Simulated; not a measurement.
# Au2Nb2As2, a composed functional: a self-consistent calculation at fixed positions

Program: an electronic-structure code (development build), plane waves with its own PAW datasets. The cell is a known structure type with other elements put in, then strained and with its atoms displaced. It was generated, and needn't be a real material.

## Input

Lengths are in Å, energies in eV and positions fractional. Keys for the starting density, mixing and convergence are left out.

```yaml
crystal:
  lattice:
    - [3.840467, -0.000378, 0.052298]
    - [-0.000378, 3.925351, 0.030369]
    - [0.091093, 0.052896, 6.795394]
  atoms:
    - { symbol: Au, position: [0.001161, 0.502565, 0.353921] }
    - { symbol: Au, position: [0.497323, 0.997654, 0.652622] }
    - { symbol: Nb, position: [0.003151, 0.992707, 0.999226] }
    - { symbol: Nb, position: [0.482338, 0.502358, 0.008965] }
    - { symbol: As, position: [0.014782, 0.51051, 0.733943] }
    - { symbol: As, position: [0.479439, 0.985932, 0.273011] }
kpoints:
  mp_grid: { grid: [3, 3, 2], shift: [0, 0, 0] }
magnetization:
  spin_polarized: false
scf:
  occupations: { method: fermi_dirac, width: 0.0181 }
hamiltonian:
  pseudopotentials: { kind: paw }
  xc:
    exchange: pbe
    correlation: pbe
    exx: { coeff: 0.246, omega: 0.234 }
basis:
  ecutwfc: 420
```

## Result

The hybrid ran on the mesh above. Its free energy and density were then corrected to a 5×5×3 mesh, by adding the change that a PBE run showed between the two meshes.

- Free energy: -45128.3031 eV per cell, -7521.3839 eV per atom (its zero depends on the PAW datasets)
- Valence electrons: 94
- k-points at the start of the run: 10
- Spin: not polarised

Electrons near each atom are the smooth valence density's integral over a sphere (radii in Å: Au 1.40, Nb 1.40, As 1.40). The spheres may overlap, only waves up to 11 Å⁻¹ are summed, and the values aren't ionic charges.

| Atom | Electrons |
|---|---|
| Au 1 | 17.93 |
| Au 2 | 17.93 |
| Nb 3 | 11.64 |
| Nb 4 | 11.64 |
| As 5 | 14.41 |
| As 6 | 14.42 |

Long-wave Fourier components of the smooth valence density, as its integral over the cell times exp(-iG·r), in electrons:

| h k l | d, Å | Re | Im |
|---|---|---|---|
| 0 0 1 | 6.793 | -1.10 | -0.09 |
| 0 1 0 | 3.925 | -0.03 | 2.77 |
| 1 0 0 | 3.839 | 0.10 | -4.03 |
| 0 1 1 | 3.422 | 0.22 | 0.00 |
| 0 0 2 | 3.397 | -13.4 | 0.44 |
| 1 0 1 | 3.382 | -0.23 | 0.40 |
| 0 1 -1 | 3.376 | -0.28 | 0.12 |
| 1 0 -1 | 3.304 | 0.41 | -1.54 |
| 1 -1 0 | 2.745 | -28.4 | 0.12 |
| 1 1 0 | 2.744 | -28.0 | 0.12 |
| 0 1 2 | 2.588 | -0.68 | -15.4 |
| 1 0 2 | 2.579 | 0.64 | 16.9 |
| 1 1 1 | 2.571 | 22.2 | 0.18 |
| 1 -1 1 | 2.553 | 24.3 | -0.15 |

This state isn't known to be the ground state.
